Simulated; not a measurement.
# Ba2Ni2F8, PBE +U: a self-consistent calculation at fixed positions

Program: an electronic-structure code (development build), plane waves with its own PAW datasets. The cell is strained, with displaced atoms. It was generated, and needn't be a real material.

## Input

Lengths are in Å, energies in eV and positions fractional. Keys for the starting density, mixing and convergence are left out.

```yaml
crystal:
  lattice:
    - [4.227256, -5.0e-05, -0.034281]
    - [2.113715, -7.38715, 0.042132]
    - [0.047871, 0.047508, -5.907327]
  atoms:
    - { symbol: Ba, position: [0.141121, 0.705177, 0.236835] }
    - { symbol: Ba, position: [0.845976, 0.295334, 0.727622] }
    - { symbol: Ni, position: [0.404275, 0.20329, 0.336806] }
    - { symbol: Ni, position: [0.662379, 0.814675, 0.783905] }
    - { symbol: F, position: [0.295051, 0.424341, 0.484716] }
    - { symbol: F, position: [0.714319, 0.603051, 0.964578] }
    - { symbol: F, position: [0.352993, 0.346393, 0.010325] }
    - { symbol: F, position: [0.619916, 0.693727, 0.493492] }
    - { symbol: F, position: [0.450828, 0.974191, 0.046157] }
    - { symbol: F, position: [0.446096, 0.045692, 0.596691] }
    - { symbol: F, position: [0.889981, 0.149872, 0.236539] }
    - { symbol: F, position: [0.069574, 0.865704, 0.761167] }
kpoints:
  mp_grid: { grid: [5, 3, 3], shift: [0.5, 0.5, 0.0] }
magnetization:
  spin_polarized: true
scf:
  occupations: { method: fermi_dirac }
hamiltonian:
  pseudopotentials: { kind: paw }
  xc: pbe
  hubbard:
    projectors: all-electron-ortho-atomic
    sites: [{ species: Ni, l: d, u_eff: 2.15 }]
total_charge: -1
basis:
  ecutwfc: 420
```

## Result

- Free energy: -30046.0345 eV per cell, -2503.8362 eV per atom (its zero depends on the PAW datasets)
- Energy extrapolated to zero smearing: -30045.9887 eV per cell
- Valence electrons: 113
- k-points at the start of the run: 23
- Spin: collinear
- Total spin moment of the cell: about 0.4 μB

Electrons near each atom are the smooth valence density's integral over a sphere (radii in Å: Ba 1.40, Ni 1.38, F 0.96). The spheres may overlap, only waves up to 11 Å⁻¹ are summed, and the values aren't ionic charges. The spin moments are the program's own, from other spheres that don't overlap.

| Atom | Electrons | Spin moment, μB |
|---|---|---|
| Ba 1 | 7.38 | 0.00 |
| Ba 2 | 7.37 | 0.00 |
| Ni 3 | 17.77 | -1.11 |
| Ni 4 | 17.92 | 1.39 |
| F 5 | 6.77 | -0.02 |
| F 6 | 6.75 | 0.03 |
| F 7 | 6.70 | -0.02 |
| F 8 | 6.74 | 0.03 |
| F 9 | 6.69 | 0.03 |
| F 10 | 6.73 | 0.00 |
| F 11 | 6.68 | -0.02 |
| F 12 | 6.72 | 0.05 |

Long-wave Fourier components of the smooth valence density, as its integral over the cell times exp(-iG·r), in electrons:

| h k l | d, Å | Re | Im |
|---|---|---|---|
| 0 1 0 | 7.386 | 11.3 | -0.22 |
| 0 0 1 | 5.906 | -3.58 | 3.91 |
| 0 1 -1 | 4.649 | 25.3 | 5.87 |
| 0 1 1 | 4.577 | -25.4 | 13.9 |
| 1 1 0 | 4.064 | -28.5 | 5.93 |
| 1 0 0 | 4.064 | -26.8 | 1.27 |
| 0 2 0 | 3.693 | -23.7 | 2.23 |
| 1 0 1 | 3.379 | -15.0 | 10.5 |
| 1 1 1 | 3.366 | 16.1 | -12.8 |
| 1 1 -1 | 3.331 | -11.1 | -0.20 |
| 1 0 -1 | 3.317 | 25.6 | 6.44 |
| 1 2 0 | 3.208 | 7.88 | -6.36 |
| 1 -1 0 | 3.207 | 15.2 | -3.41 |
| 0 2 -1 | 3.154 | 33.2 | 5.80 |

This state isn't known to be the ground state.
